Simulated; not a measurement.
# Cs2Er2Zn2Te6, r2SCAN: a self-consistent calculation at fixed positions

Program: an electronic-structure code (development build), plane waves with its own PAW datasets. The cell matches entry 4312036 of the Crystallography Open Database, at 0.983 times its volume per atom.

## Input

Lengths are in Å, energies in eV and positions fractional. Keys for the starting density, mixing and convergence are left out.

```yaml
crystal:
  lattice:
    - [4.335807, 0.0, 0.0]
    - [2.167904, -8.305889, 0.0]
    - [0.0, 0.0, -11.468948]
  atoms:
    - { symbol: Cs, position: [0.74476, 0.51048, 0.75] }
    - { symbol: Cs, position: [0.25524, 0.48952, 0.25] }
    - { symbol: Er, position: [0.0, 0.0, 0.0] }
    - { symbol: Er, position: [0.0, 0.0, 0.5] }
    - { symbol: Zn, position: [0.46023, 0.07954, 0.75] }
    - { symbol: Zn, position: [0.53977, 0.92046, 0.25] }
    - { symbol: Te, position: [0.37794, 0.24412, 0.94475] }
    - { symbol: Te, position: [0.62206, 0.75588, 0.44475] }
    - { symbol: Te, position: [0.62206, 0.75588, 0.05525] }
    - { symbol: Te, position: [0.37794, 0.24412, 0.55525] }
    - { symbol: Te, position: [0.05881, 0.88238, 0.75] }
    - { symbol: Te, position: [0.94119, 0.11762, 0.25] }
kpoints:
  mp_grid: { grid: [4, 2, 2], shift: [0.0, 0.0, 0.5] }
magnetization:
  spin_polarized: false
scf:
  occupations: { method: methfessel_paxton, width: 0.1184 }
hamiltonian:
  pseudopotentials: { kind: paw }
  xc: r2scan
basis:
  ecutwfc: 500
```

## Result

- Free energy: -84199.7210 eV per cell, -7016.6434 eV per atom (its zero depends on the PAW datasets)
- Energy extrapolated to zero smearing: -84199.6914 eV per cell
- Valence electrons: 182
- k-points at the start of the run: 6
- Spin: not polarised

Electrons near each atom are the smooth valence density's integral over a sphere (radii in Å: Cs 1.40, Er 1.40, Zn 1.40, Te 1.40). The spheres may overlap, only waves up to 11 Å⁻¹ are summed, and the values aren't ionic charges.

| Atom | Electrons |
|---|---|
| Cs 1 | 6.69 |
| Cs 2 | 6.69 |
| Er 3 | 19.95 |
| Er 4 | 19.95 |
| Zn 5 | 11.24 |
| Zn 6 | 11.24 |
| Te 7 | 14.22 |
| Te 8 | 14.22 |
| Te 9 | 14.22 |
| Te 10 | 14.22 |
| Te 11 | 14.25 |
| Te 12 | 14.25 |

Long-wave Fourier components of the smooth valence density, as its integral over the cell times exp(-iG·r), in electrons:

| h k l | d, Å | Re | Im |
|---|---|---|---|
| 0 1 0 | 8.306 | 69.7 | 0.00 |
| 0 1 1 | 6.727 | 9.86 | 0.00 |
| 0 1 -1 | 6.727 | -9.86 | 0.00 |
| 0 0 2 | 5.734 | 18.9 | 0.00 |
| 0 1 2 | 4.719 | 11.9 | 0.00 |
| 0 1 -2 | 4.719 | 11.9 | 0.00 |
| 1 0 0 | 4.195 | 3.04 | 0.00 |
| 1 1 0 | 4.195 | 3.04 | 0.00 |
| 0 2 0 | 4.153 | 9.09 | 0.00 |
| 1 0 1 | 3.940 | 14.8 | 0.00 |
| 1 0 -1 | 3.940 | -14.8 | 0.00 |
| 1 1 1 | 3.940 | -14.8 | 0.00 |
| 1 1 -1 | 3.940 | 14.8 | 0.00 |
| 0 2 1 | 3.905 | -4.56 | 0.00 |

This state isn't known to be the ground state.
